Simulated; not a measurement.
# Th2Pd4Ge4, r2SCAN: a self-consistent calculation at fixed positions

Program: an electronic-structure code (development build), plane waves with its own PAW datasets. The cell is disordered. It was generated, and needn't be a real material.

## Input

Lengths are in Å, energies in eV and positions fractional. Keys for the starting density, mixing and convergence are left out.

```yaml
crystal:
  lattice:
    - [6.310498, 0.534609, 0.422794]
    - [-0.075798, 5.887886, -0.11595]
    - [0.085019, 1.005064, 5.638525]
  atoms:
    - { symbol: Th, position: [0.086794, 0.08868, 0.691418] }
    - { symbol: Th, position: [0.806252, 0.621944, 0.607724] }
    - { symbol: Pd, position: [0.731074, 0.885797, 0.033041] }
    - { symbol: Pd, position: [0.287636, 0.675528, 0.02779] }
    - { symbol: Pd, position: [0.716029, 0.394842, 0.126855] }
    - { symbol: Pd, position: [0.424338, 0.864532, 0.372523] }
    - { symbol: Ge, position: [0.266514, 0.53506, 0.637876] }
    - { symbol: Ge, position: [0.060299, 0.979754, 0.213481] }
    - { symbol: Ge, position: [0.525978, 0.202904, 0.750192] }
    - { symbol: Ge, position: [0.344388, 0.247575, 0.135654] }
kpoints:
  mp_grid: { grid: [3, 3, 3], shift: [0.0, 0.5, 0.0] }
magnetization:
  spin_polarized: false
scf:
  occupations: { method: fermi_dirac, width: 0.0303 }
  lower_state_search: "off"
hamiltonian:
  pseudopotentials: { kind: paw }
  xc: r2scan
basis:
  ecutwfc: 500
```

## Result

- Free energy: -71645.7953 eV per cell, -7164.5795 eV per atom (its zero depends on the PAW datasets)
- Energy extrapolated to zero smearing: -71645.7862 eV per cell
- Valence electrons: 152
- k-points at the start of the run: 14
- Spin: not polarised

Electrons near each atom are the smooth valence density's integral over a sphere (radii in Å: Th 1.40, Pd 1.40, Ge 1.40). The spheres may overlap, only waves up to 11 Å⁻¹ are summed, and the values aren't ionic charges.

| Atom | Electrons |
|---|---|
| Th 1 | 8.58 |
| Th 2 | 8.50 |
| Pd 3 | 17.40 |
| Pd 4 | 17.38 |
| Pd 5 | 17.18 |
| Pd 6 | 17.54 |
| Ge 7 | 13.20 |
| Ge 8 | 13.25 |
| Ge 9 | 13.09 |
| Ge 10 | 13.18 |

Long-wave Fourier components of the smooth valence density, as its integral over the cell times exp(-iG·r), in electrons:

| h k l | d, Å | Re | Im |
|---|---|---|---|
| 1 0 0 | 6.308 | -21.9 | -13.2 |
| 0 1 0 | 5.808 | 7.86 | 8.22 |
| 0 0 1 | 5.637 | 24.5 | -15.1 |
| 1 1 0 | 4.398 | 11.7 | 6.49 |
| 1 0 1 | 4.394 | -2.21 | 12.8 |
| 0 1 1 | 4.388 | 9.20 | -16.8 |
| 1 -1 0 | 4.158 | -0.50 | -3.22 |
| 1 0 -1 | 4.036 | -3.49 | 10.4 |
| 1 1 1 | 3.802 | -14.0 | 6.98 |
| 0 1 -1 | 3.772 | -6.37 | 10.9 |
| 1 -1 -1 | 3.431 | 13.6 | 1.22 |
| 1 -1 1 | 3.267 | 0.71 | -4.19 |
| 1 1 -1 | 3.208 | 31.2 | 20.8 |
| 2 0 0 | 3.154 | -24.6 | 7.60 |

This state isn't known to be the ground state.
